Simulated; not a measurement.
# I2Zn2O8H2, a composed functional: a self-consistent calculation at fixed positions

Program: an electronic-structure code (development build), plane waves with its own PAW datasets. The cell is strained, with displaced atoms. It was generated, and needn't be a real material.

## Input

Lengths are in Å, energies in eV and positions fractional. Keys for the starting density, mixing and convergence are left out.

```yaml
crystal:
  lattice:
    - [4.7242, -0.034607, 0.012316]
    - [2.403684, -5.592268, 0.039487]
    - [-0.014551, 0.037532, -6.363832]
  atoms:
    - { symbol: I, position: [0.787629, 0.380586, 0.611948] }
    - { symbol: I, position: [0.161589, 0.582561, 0.118933] }
    - { symbol: Zn, position: [0.472816, 0.990187, 0.886834] }
    - { symbol: Zn, position: [0.481321, 0.981389, 0.407608] }
    - { symbol: O, position: [0.728146, 0.099085, 0.673419] }
    - { symbol: O, position: [0.802161, 0.914407, 0.142547] }
    - { symbol: O, position: [0.040634, 0.307182, 0.430132] }
    - { symbol: O, position: [0.344007, 0.690877, 0.924256] }
    - { symbol: O, position: [0.560588, 0.329225, 0.41808] }
    - { symbol: O, position: [0.889905, 0.681673, 0.944745] }
    - { symbol: O, position: [0.216888, 0.183232, 0.132222] }
    - { symbol: O, position: [0.39793, 0.818714, 0.646773] }
    - { symbol: H, position: [0.053364, 0.313437, 0.137817] }
    - { symbol: H, position: [0.363789, 0.670754, 0.640982] }
kpoints:
  mp_grid: { grid: [4, 3, 3], shift: [0.0, 0.5, 0.0] }
magnetization:
  spin_polarized: false
scf:
  occupations: { method: fermi_dirac }
  lower_state_search: "off"
hamiltonian:
  pseudopotentials: { kind: paw }
  xc: { exchange: { rpw86: 0.14, rpbe: 0.86 }, correlation: lda }
basis:
  ecutwfc: 420
```

## Result

- Free energy: -26527.0596 eV per cell, -1894.7900 eV per atom (its zero depends on the PAW datasets)
- Energy extrapolated to zero smearing: -26527.0407 eV per cell
- Valence electrons: 108
- k-points at the start of the run: 19
- Spin: not polarised

Electrons near each atom are the smooth valence density's integral over a sphere (radii in Å: I 1.40, Zn 1.40, O 0.95, H 0.66). The spheres may overlap, only waves up to 11 Å⁻¹ are summed, and the values aren't ionic charges.

| Atom | Electrons |
|---|---|
| I 1 | 16.98 |
| I 2 | 16.56 |
| Zn 3 | 11.52 |
| Zn 4 | 11.23 |
| O 5 | 5.76 |
| O 6 | 5.66 |
| O 7 | 6.11 |
| O 8 | 5.84 |
| O 9 | 5.89 |
| O 10 | 6.06 |
| O 11 | 5.99 |
| O 12 | 5.91 |
| H 13 | 1.46 |
| H 14 | 1.06 |

Long-wave Fourier components of the smooth valence density, as its integral over the cell times exp(-iG·r), in electrons:

| h k l | d, Å | Re | Im |
|---|---|---|---|
| 0 0 1 | 6.363 | 0.41 | 0.87 |
| 0 1 0 | 5.574 | 2.91 | -1.10 |
| 1 1 0 | 4.373 | -13.3 | -1.66 |
| 1 0 0 | 4.327 | -10.4 | -0.41 |
| 0 1 -1 | 4.218 | 1.34 | 20.7 |
| 0 1 1 | 4.169 | -2.55 | 27.1 |
| 1 1 -1 | 3.619 | -25.5 | 9.20 |
| 1 1 1 | 3.589 | 5.11 | 29.9 |
| 1 0 1 | 3.578 | -4.78 | -26.8 |
| 1 0 -1 | 3.578 | 22.8 | -7.98 |
| 0 0 2 | 3.182 | 13.2 | -8.26 |
| 1 2 0 | 2.942 | -30.6 | -4.18 |
| 1 -1 0 | 2.900 | -33.6 | 6.01 |
| 0 2 0 | 2.787 | 7.02 | 4.11 |

This state isn't known to be the ground state.
